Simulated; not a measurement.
# Pd3Cm, PBE: a self-consistent calculation at fixed positions

Program: an electronic-structure code (development build), plane waves with its own PAW datasets. The cell is strained, with displaced atoms. It was generated, and needn't be a real material.

## Input

Lengths are in Å, energies in eV and positions fractional. Keys for the starting density, mixing and convergence are left out.

```yaml
crystal:
  lattice:
    - [4.19652, -0.025767, -0.010737]
    - [-0.025767, 4.228082, 0.012434]
    - [-0.010737, 0.012434, 4.195991]
  atoms:
    - { symbol: Pd, position: [0.975831, 0.487386, 0.489212] }
    - { symbol: Pd, position: [0.568257, 0.953563, 0.527162] }
    - { symbol: Pd, position: [0.53662, 0.504986, 0.987912] }
    - { symbol: Cm, position: [0.016196, 0.00135, 0.012093] }
kpoints:
  mp_grid: { grid: [4, 4, 4], shift: [0.5, 0.0, 0.0] }
magnetization:
  spin_polarized: false
scf:
  occupations: { method: fermi_dirac }
  lower_state_search: "off"
hamiltonian:
  pseudopotentials: { kind: paw }
  xc: pbe
basis:
  ecutwfc: 420
```

## Result

- Free energy: -37110.6812 eV per cell, -9277.6703 eV per atom (its zero depends on the PAW datasets)
- Energy extrapolated to zero smearing: -37110.2853 eV per cell
- Valence electrons: 72
- k-points at the start of the run: 32
- Spin: not polarised

Electrons near each atom are the smooth valence density's integral over a sphere (radii in Å: Pd 1.40, Cm 1.40). The spheres may overlap, only waves up to 11 Å⁻¹ are summed, and the values aren't ionic charges.

| Atom | Electrons |
|---|---|
| Pd 1 | 17.28 |
| Pd 2 | 17.31 |
| Pd 3 | 17.26 |
| Cm 4 | 15.56 |

Long-wave Fourier components of the smooth valence density, as its integral over the cell times exp(-iG·r), in electrons:

| h k l | d, Å | Re | Im |
|---|---|---|---|
| 0 1 0 | 4.228 | -2.20 | 3.32 |
| 1 0 0 | 4.196 | -0.21 | 10.1 |
| 0 0 1 | 4.196 | -1.49 | 1.58 |
| 1 -1 0 | 2.997 | 0.62 | 3.67 |
| 0 1 1 | 2.987 | -2.11 | -0.99 |
| 1 0 -1 | 2.975 | -1.86 | -0.66 |
| 0 1 -1 | 2.970 | -0.79 | -3.14 |
| 1 1 0 | 2.960 | -2.08 | -5.05 |
| 1 0 1 | 2.960 | -3.81 | -8.91 |
| 1 -1 -1 | 2.448 | 34.5 | -7.72 |
| 1 -1 1 | 2.430 | 32.2 | -8.50 |
| 1 1 1 | 2.420 | 34.6 | -3.22 |
| 1 1 -1 | 2.418 | 35.1 | -1.56 |
| 0 2 0 | 2.114 | 28.6 | 5.09 |

This state isn't known to be the ground state.
